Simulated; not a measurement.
# Se4Ge2Tl2, r2SCAN: a self-consistent calculation at fixed positions

Program: an electronic-structure code (development build), plane waves with its own PAW datasets. The cell is a known structure type with other elements put in, at an estimated volume. It was generated, and needn't be a real material.

## Input

Lengths are in Å, energies in eV and positions fractional. Keys for the starting density, mixing and convergence are left out.

```yaml
crystal:
  lattice:
    - [-3.912967, 3.912967, 3.330413]
    - [3.912967, -3.912967, 3.330413]
    - [3.912967, 3.912967, -3.330413]
  atoms:
    - { symbol: Se, position: [0.6731, 0.1731, 0.8462] }
    - { symbol: Se, position: [0.1731, 0.3269, 0.5] }
    - { symbol: Se, position: [0.3269, 0.8269, 0.1538] }
    - { symbol: Se, position: [0.8269, 0.6731, 0.5] }
    - { symbol: Ge, position: [0.25, 0.25, 0.0] }
    - { symbol: Ge, position: [0.75, 0.75, 0.0] }
    - { symbol: Tl, position: [0.75, 0.25, 0.5] }
    - { symbol: Tl, position: [0.25, 0.75, 0.5] }
kpoints:
  mp_grid: { grid: [4, 4, 3], shift: [0.5, 0.5, 0.5] }
magnetization:
  spin_polarized: false
scf:
  occupations: { method: fermi_dirac, width: 0.0109 }
  lower_state_search: "off"
hamiltonian:
  pseudopotentials: { kind: paw }
  xc: r2scan
basis:
  ecutwfc: 500
```

## Result

- Free energy: -53432.9000 eV per cell, -6679.1125 eV per atom (its zero depends on the PAW datasets)
- Energy extrapolated to zero smearing: -53432.8990 eV per cell
- Valence electrons: 118
- k-points at the start of the run: 16
- Spin: not polarised

Electrons near each atom are the smooth valence density's integral over a sphere (radii in Å: Se 1.40, Ge 1.40, Tl 1.40). The spheres may overlap, only waves up to 11 Å⁻¹ are summed, and the values aren't ionic charges.

| Atom | Electrons |
|---|---|
| Se 1 | 15.06 |
| Se 2 | 15.06 |
| Se 3 | 15.06 |
| Se 4 | 15.06 |
| Ge 5 | 12.24 |
| Ge 6 | 12.24 |
| Tl 7 | 11.54 |
| Tl 8 | 11.54 |

Long-wave Fourier components of the smooth valence density, as its integral over the cell times exp(-iG·r), in electrons:

| h k l | d, Å | Re | Im |
|---|---|---|---|
| 0 0 1 | 5.534 | -8.73 | 0.00 |
| 1 -1 0 | 5.534 | -8.73 | 0.00 |
| 1 -1 -1 | 3.913 | 10.6 | 0.00 |
| 1 -1 1 | 3.913 | 10.6 | 0.00 |
| 1 1 -1 | 3.330 | 11.4 | 0.00 |
| 0 1 1 | 3.098 | 32.4 | 0.00 |
| 0 1 -2 | 3.098 | -32.4 | 0.00 |
| 1 0 1 | 3.098 | -32.4 | 0.00 |
| 1 0 -2 | 3.098 | 32.4 | 0.00 |
| 1 -2 0 | 3.098 | -32.4 | 0.00 |
| 1 -2 1 | 3.098 | 32.4 | 0.00 |
| 2 -1 0 | 3.098 | 32.4 | 0.00 |
| 2 -1 -1 | 3.098 | -32.4 | 0.00 |
| 0 2 -1 | 2.853 | -14.4 | 0.00 |

This state isn't known to be the ground state.
